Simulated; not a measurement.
# Tl2Se4Cs4, r2SCAN: a self-consistent calculation at fixed positions

Program: an electronic-structure code (development build), plane waves with its own PAW datasets. The cell is a known structure type with other elements put in, then strained and with its atoms displaced. It was generated, and needn't be a real material.

## Input

Lengths are in Å, energies in eV and positions fractional. Keys for the starting density, mixing and convergence are left out.

```yaml
crystal:
  lattice:
    - [0.099319, 0.138278, 6.487796]
    - [7.722273, 0.119821, 0.112766]
    - [3.924548, 7.327684, -3.039358]
  atoms:
    - { symbol: Tl, position: [0.234203, 0.022102, 0.978422] }
    - { symbol: Tl, position: [0.755851, 0.007846, 0.983067] }
    - { symbol: Se, position: [0.902652, 0.287786, 0.804483] }
    - { symbol: Se, position: [0.114743, 0.713838, 0.185513] }
    - { symbol: Se, position: [0.636346, 0.072001, 0.216455] }
    - { symbol: Se, position: [0.38037, 0.903854, 0.816447] }
    - { symbol: Cs, position: [0.141541, 0.173265, 0.292404] }
    - { symbol: Cs, position: [0.84493, 0.81594, 0.704196] }
    - { symbol: Cs, position: [0.345581, 0.475087, 0.703437] }
    - { symbol: Cs, position: [0.648441, 0.506367, 0.292884] }
kpoints:
  mp_grid: { grid: [3, 3, 3], shift: [0.5, 0.5, 0.0] }
magnetization:
  spin_polarized: false
scf:
  occupations: { method: fermi_dirac }
  lower_state_search: "off"
hamiltonian:
  pseudopotentials: { kind: paw }
  xc: r2scan
basis:
  ecutwfc: 500
```

## Result

- Free energy: -67580.0104 eV per cell, -6758.0010 eV per atom (its zero depends on the PAW datasets)
- Energy extrapolated to zero smearing: -67579.9139 eV per cell
- Valence electrons: 126
- k-points at the start of the run: 14
- Spin: not polarised

Electrons near each atom are the smooth valence density's integral over a sphere (radii in Å: Tl 1.40, Se 1.40, Cs 1.40). The spheres may overlap, only waves up to 11 Å⁻¹ are summed, and the values aren't ionic charges.

| Atom | Electrons |
|---|---|
| Tl 1 | 11.62 |
| Tl 2 | 11.57 |
| Se 3 | 15.28 |
| Se 4 | 15.12 |
| Se 5 | 15.06 |
| Se 6 | 15.19 |
| Cs 7 | 6.70 |
| Cs 8 | 6.70 |
| Cs 9 | 6.69 |
| Cs 10 | 6.70 |

Long-wave Fourier components of the smooth valence density, as its integral over the cell times exp(-iG·r), in electrons:

| h k l | d, Å | Re | Im |
|---|---|---|---|
| 0 0 1 | 7.330 | 35.1 | 1.95 |
| 0 1 1 | 6.915 | 32.0 | 1.16 |
| 0 1 0 | 6.746 | 33.3 | -0.68 |
| 1 0 0 | 6.020 | 4.30 | 0.09 |
| 1 0 -1 | 5.840 | -0.20 | -3.39 |
| 1 1 0 | 5.036 | 5.87 | -0.74 |
| 1 -1 -1 | 4.894 | -4.33 | -0.55 |
| 1 1 1 | 4.253 | 32.5 | -3.92 |
| 0 1 2 | 4.186 | 22.5 | 8.02 |
| 1 -1 0 | 4.092 | -27.4 | 4.28 |
| 0 1 -1 | 4.074 | 19.6 | 0.79 |
| 1 1 -1 | 4.055 | -27.4 | -0.49 |
| 1 -1 -2 | 4.048 | 27.1 | -1.11 |
| 1 0 1 | 3.981 | 5.98 | -1.61 |

This state isn't known to be the ground state.
